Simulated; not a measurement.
# TiRuIr2, a composed functional: a self-consistent calculation at fixed positions

Program: an electronic-structure code (development build), plane waves with its own PAW datasets. The cell is a known structure type with other elements put in, then strained and with its atoms displaced. It was generated, and needn't be a real material.

## Input

Lengths are in Å, energies in eV and positions fractional. Keys for the starting density, mixing and convergence are left out.

```yaml
crystal:
  lattice:
    - [-0.036592, 2.918814, 2.857511]
    - [2.847756, -0.026705, 2.847624]
    - [2.870283, 2.931454, -0.049232]
  atoms:
    - { symbol: Ti, position: [0.504787, 0.488503, 0.519513] }
    - { symbol: Ru, position: [0.021638, 0.980944, 0.999629] }
    - { symbol: Ir, position: [0.238508, 0.234148, 0.270214] }
    - { symbol: Ir, position: [0.75326, 0.732566, 0.767704] }
kpoints:
  mp_grid: { grid: [3, 3, 3], shift: [0, 0, 0] }
magnetization:
  spin_polarized: false
scf:
  occupations: { method: fermi_dirac, width: 0.065 }
hamiltonian:
  pseudopotentials: { kind: paw }
  xc:
    exchange: pbe
    correlation: pbe
    exx: { coeff: 0.239, omega: 0.189 }
basis:
  ecutwfc: 420
```

## Result

The hybrid ran on the mesh above. Its free energy and density were then corrected to a 5×5×5 mesh, by adding the change that a PBE run showed between the two meshes.

- Free energy: -32251.2305 eV per cell, -8062.8076 eV per atom (its zero depends on the PAW datasets)
- Valence electrons: 62
- k-points at the start of the run: 14
- Spin: not polarised

Electrons near each atom are the smooth valence density's integral over a sphere (radii in Å: Ti 1.40, Ru 1.40, Ir 1.40). The spheres may overlap, only waves up to 11 Å⁻¹ are summed, and the values aren't ionic charges.

| Atom | Electrons |
|---|---|
| Ti 1 | 11.96 |
| Ru 2 | 16.12 |
| Ir 3 | 16.70 |
| Ir 4 | 16.70 |

Long-wave Fourier components of the smooth valence density, as its integral over the cell times exp(-iG·r), in electrons:

| h k l | d, Å | Re | Im |
|---|---|---|---|
| 0 0 1 | 3.378 | 2.57 | 1.02 |
| 1 0 0 | 3.359 | 3.61 | -1.18 |
| 0 1 0 | 3.342 | 2.51 | 0.69 |
| 1 1 1 | 3.302 | 1.96 | 0.48 |
| 1 0 1 | 2.938 | -2.84 | -0.56 |
| 0 1 1 | 2.877 | -2.80 | 1.07 |
| 1 1 0 | 2.877 | -2.54 | -2.38 |
| 0 1 -1 | 2.070 | 22.6 | 4.34 |
| 1 -1 0 | 2.061 | 22.7 | -2.98 |
| 1 0 -1 | 2.055 | 22.6 | 1.34 |
| 1 1 2 | 2.050 | 22.6 | -2.33 |
| 2 1 1 | 2.042 | 22.4 | -1.00 |
| 1 2 1 | 2.014 | 22.0 | 1.90 |
| 1 0 2 | 1.773 | 0.45 | 0.56 |

This state isn't known to be the ground state.
